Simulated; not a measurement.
# Zr4As4, revPBE with spin-orbit coupling: a self-consistent calculation at fixed positions

Program: an electronic-structure code (development build), plane waves with its own PAW datasets. The cell is strained, with displaced atoms. It was generated, and needn't be a real material.

## Input

Lengths are in Å, energies in eV and positions fractional. Keys for the starting density, mixing and convergence are left out.

```yaml
crystal:
  lattice:
    - [1.930803, 3.342448, 0.001915]
    - [-1.929107, 3.341469, -0.001312]
    - [0.010917, 0.001177, 13.070025]
  atoms:
    - { symbol: Zr, position: [0.282449, 0.242688, 0.124383] }
    - { symbol: Zr, position: [0.582994, 0.709294, 0.633642] }
    - { symbol: Zr, position: [0.336856, 0.321847, 0.377338] }
    - { symbol: Zr, position: [0.679678, 0.680318, 0.849965] }
    - { symbol: As, position: [0.076364, 0.990836, 0.985756] }
    - { symbol: As, position: [0.040916, 0.952206, 0.507713] }
    - { symbol: As, position: [0.700813, 0.637843, 0.252132] }
    - { symbol: As, position: [0.326781, 0.342504, 0.749505] }
kpoints:
  mp_grid: { grid: [5, 5, 2], shift: [0.0, 0.0, 0.0] }
magnetization:
  noncollinear: true
  spin_orbit: true
scf:
  occupations: { method: methfessel_paxton, width: 0.1949 }
hamiltonian:
  pseudopotentials: { kind: paw_fr }
  xc: revpbe
basis:
  ecutwfc: 420
```

## Result

- Free energy: -36205.8481 eV per cell, -4525.7310 eV per atom (its zero depends on the PAW datasets)
- Energy extrapolated to zero smearing: -36205.8465 eV per cell
- Valence electrons: 108
- k-points at the start of the run: 26
- Spin: spinor wavefunctions, with every site's spin moment under 0.01 μB

Electrons near each atom are the smooth valence density's integral over a sphere (radii in Å: Zr 1.40, As 1.40). The spheres may overlap, only waves up to 11 Å⁻¹ are summed, and the values aren't ionic charges.

| Atom | Electrons |
|---|---|
| Zr 1 | 10.12 |
| Zr 2 | 10.23 |
| Zr 3 | 9.98 |
| Zr 4 | 10.24 |
| As 5 | 14.34 |
| As 6 | 14.37 |
| As 7 | 14.37 |
| As 8 | 14.63 |

Long-wave Fourier components of the smooth valence density, as its integral over the cell times exp(-iG·r), in electrons:

| h k l | d, Å | Re | Im |
|---|---|---|---|
| 0 0 1 | 13.070 | -1.29 | 3.78 |
| 0 0 2 | 6.535 | -4.16 | 0.95 |
| 0 0 3 | 4.357 | -1.04 | 0.37 |
| 1 0 0 | 3.343 | -1.75 | -9.87 |
| 1 1 0 | 3.342 | -6.56 | -8.74 |
| 0 1 0 | 3.342 | 1.09 | 2.96 |
| 0 0 4 | 3.268 | 17.5 | -0.91 |
| 1 0 1 | 3.240 | 7.49 | -5.16 |
| 0 1 -1 | 3.239 | 3.49 | -4.55 |
| 1 1 1 | 3.238 | -8.96 | -2.54 |
| 1 0 -1 | 3.238 | -1.89 | 2.12 |
| 1 1 -1 | 3.238 | 0.58 | -10.8 |
| 0 1 1 | 3.237 | 1.03 | -3.00 |
| 1 0 2 | 2.978 | 24.8 | -8.56 |

This state isn't known to be the ground state.
